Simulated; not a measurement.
# Fe2Ti2O6, PBE +U: a self-consistent calculation at fixed positions

Program: an electronic-structure code (development build), plane waves with its own PAW datasets. The cell matches entry 9000912 of the Crystallography Open Database, at 1.004 times its volume per atom.

## Input

Lengths are in Å, energies in eV and positions fractional. Keys for the starting density, mixing and convergence are left out.

```yaml
crystal:
  lattice:
    - [2.5475603, 1.47082987, 4.70126152]
    - [-2.5475603, 1.47082987, 4.70126152]
    - [0.0, -2.94166976, 4.70126152]
  atoms:
    - { symbol: Fe, position: [0.3554, 0.3554, 0.3554] }
    - { symbol: Fe, position: [0.6446, 0.6446, 0.6446] }
    - { symbol: Ti, position: [0.14638, 0.14638, 0.14638] }
    - { symbol: Ti, position: [0.85362, 0.85362, 0.85362] }
    - { symbol: O, position: [0.56221, 0.95123, 0.22162] }
    - { symbol: O, position: [0.22162, 0.56221, 0.95123] }
    - { symbol: O, position: [0.95123, 0.22162, 0.56221] }
    - { symbol: O, position: [0.43779, 0.04877, 0.77838] }
    - { symbol: O, position: [0.77838, 0.43779, 0.04877] }
    - { symbol: O, position: [0.04877, 0.77838, 0.43779] }
kpoints:
  mp_grid: { grid: [4, 4, 4], shift: [0.5, 0.5, 0.5] }
magnetization:
  spin_polarized: true
scf:
  occupations: { method: fermi_dirac }
hamiltonian:
  pseudopotentials: { kind: paw }
  xc: pbe
  hubbard:
    projectors: all-electron-ortho-atomic
    sites:
      - { species: Fe, l: d, u_eff: 1.3 }
      - { species: Ti, l: d, u_eff: 6.35 }
basis:
  ecutwfc: 420
```

## Result

- Free energy: -17360.3653 eV per cell, -1736.0365 eV per atom (its zero depends on the PAW datasets)
- Energy extrapolated to zero smearing: -17360.3597 eV per cell
- Valence electrons: 92
- k-points at the start of the run: 32 (the crystal's symmetry wasn't imposed)
- Spin: collinear
- Total spin moment of the cell: about 8.0 μB

Electrons near each atom are the smooth valence density's integral over a sphere (radii in Å: Fe 1.40, Ti 1.40, O 0.95). The spheres may overlap, only waves up to 11 Å⁻¹ are summed, and the values aren't ionic charges. The spin moments are the program's own, from other spheres that don't overlap.

| Atom | Electrons | Spin moment, μB |
|---|---|---|
| Fe 1 | 15.43 | 3.36 |
| Fe 2 | 15.43 | 3.35 |
| Ti 3 | 11.90 | 0.07 |
| Ti 4 | 11.90 | 0.07 |
| O 5 | 5.78 | 0.06 |
| O 6 | 5.78 | 0.06 |
| O 7 | 5.79 | 0.07 |
| O 8 | 5.79 | 0.06 |
| O 9 | 5.79 | 0.07 |
| O 10 | 5.78 | 0.06 |

Long-wave Fourier components of the smooth valence density, as its integral over the cell times exp(-iG·r), in electrons:

| h k l | d, Å | Re | Im |
|---|---|---|---|
| 1 1 1 | 4.701 | 4.62 | 0.00 |
| 0 1 0 | 4.211 | -3.29 | 0.01 |
| 1 0 0 | 4.211 | -3.33 | -0.04 |
| 0 0 1 | 4.211 | -3.32 | 0.03 |
| 0 1 1 | 3.741 | -13.7 | -0.06 |
| 1 0 1 | 3.741 | -13.7 | 0.01 |
| 1 1 0 | 3.741 | -13.7 | 0.04 |
| 1 1 2 | 2.755 | -28.0 | 0.06 |
| 1 2 1 | 2.755 | -27.9 | 0.03 |
| 2 1 1 | 2.755 | -28.0 | -0.06 |
| 1 -1 0 | 2.548 | 21.3 | 0.01 |
| 0 1 -1 | 2.548 | 21.3 | 0.00 |
| 1 0 -1 | 2.548 | 21.4 | 0.01 |
| 1 2 2 | 2.377 | 0.87 | -0.17 |

This state isn't known to be the ground state.
